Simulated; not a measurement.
# Li4O8W2, a composed functional: a self-consistent calculation at fixed positions

Program: an electronic-structure code (development build), plane waves with its own PAW datasets. The cell matches entry 1523083 of the Crystallography Open Database, at 1.046 times its volume per atom.

## Input

Lengths are in Å, energies in eV and positions fractional. Keys for the starting density, mixing and convergence are left out.

```yaml
crystal:
  lattice:
    - [4.95053, 3.017737, 0.0]
    - [4.95053, -3.017737, 0.0]
    - [0.049794, 0.0, -5.067667]
  atoms:
    - { symbol: Li, position: [0.188, 0.464, 0.805] }
    - { symbol: Li, position: [0.536, 0.812, 0.695] }
    - { symbol: Li, position: [0.812, 0.536, 0.195] }
    - { symbol: Li, position: [0.464, 0.188, 0.305] }
    - { symbol: O, position: [0.484, 0.236, 0.621] }
    - { symbol: O, position: [0.764, 0.516, 0.879] }
    - { symbol: O, position: [0.516, 0.764, 0.379] }
    - { symbol: O, position: [0.236, 0.484, 0.121] }
    - { symbol: O, position: [0.031, 0.191, 0.437] }
    - { symbol: O, position: [0.809, 0.969, 0.063] }
    - { symbol: O, position: [0.969, 0.809, 0.563] }
    - { symbol: O, position: [0.191, 0.031, 0.937] }
    - { symbol: W, position: [0.8298, 0.1702, 0.75] }
    - { symbol: W, position: [0.1702, 0.8298, 0.25] }
kpoints:
  mp_grid: { grid: [4, 4, 4], shift: [0.0, 0.0, 0.5] }
magnetization:
  spin_polarized: false
scf:
  occupations: { method: cold, width: 0.0896 }
  lower_state_search: "off"
hamiltonian:
  pseudopotentials: { kind: paw }
  xc:
    exchange: { pbe: { weight: 1.0, kappa: 1.145, mu: 0.2058 } }
    correlation: pbesol
basis:
  ecutwfc: 420
```

## Result

- Free energy: -26150.9277 eV per cell, -1867.9234 eV per atom (its zero depends on the PAW datasets)
- Energy extrapolated to zero smearing: -26150.9277 eV per cell
- Valence electrons: 88
- k-points at the start of the run: 20
- Spin: not polarised

Electrons near each atom are the smooth valence density's integral over a sphere (radii in Å: Li 1.40, O 0.95, W 1.40). The spheres may overlap, only waves up to 11 Å⁻¹ are summed, and the values aren't ionic charges.

| Atom | Electrons |
|---|---|
| Li 1 | 4.18 |
| Li 2 | 4.18 |
| Li 3 | 4.18 |
| Li 4 | 4.18 |
| O 5 | 5.70 |
| O 6 | 5.70 |
| O 7 | 5.70 |
| O 8 | 5.70 |
| O 9 | 5.70 |
| O 10 | 5.70 |
| O 11 | 5.70 |
| O 12 | 5.70 |
| W 13 | 12.71 |
| W 14 | 12.71 |

Long-wave Fourier components of the smooth valence density, as the integral over the cell of the density times exp(-iG·r), in electrons:

| h k l | d, Å | Re | Im |
|---|---|---|---|
| 0 1 0 | 5.153 | 12.1 | 0.00 |
| 1 0 0 | 5.153 | 12.1 | 0.00 |
| 1 1 0 | 4.950 | 15.0 | 0.00 |
| 0 1 1 | 3.623 | 11.4 | 0.00 |
| 1 0 1 | 3.623 | -11.4 | 0.00 |
| 0 1 -1 | 3.604 | -19.5 | 0.00 |
| 1 0 -1 | 3.604 | 19.5 | 0.00 |
| 1 -1 0 | 3.018 | 1.04 | 0.00 |
| 1 2 0 | 2.896 | 14.7 | 0.00 |
| 2 1 0 | 2.896 | 14.7 | 0.00 |
| 0 2 0 | 2.577 | -4.17 | 0.00 |
| 2 0 0 | 2.577 | -4.17 | 0.00 |
| 0 0 2 | 2.534 | -4.79 | 0.00 |
| 1 2 1 | 2.523 | 12.1 | 0.00 |

This state isn't known to be the ground state.
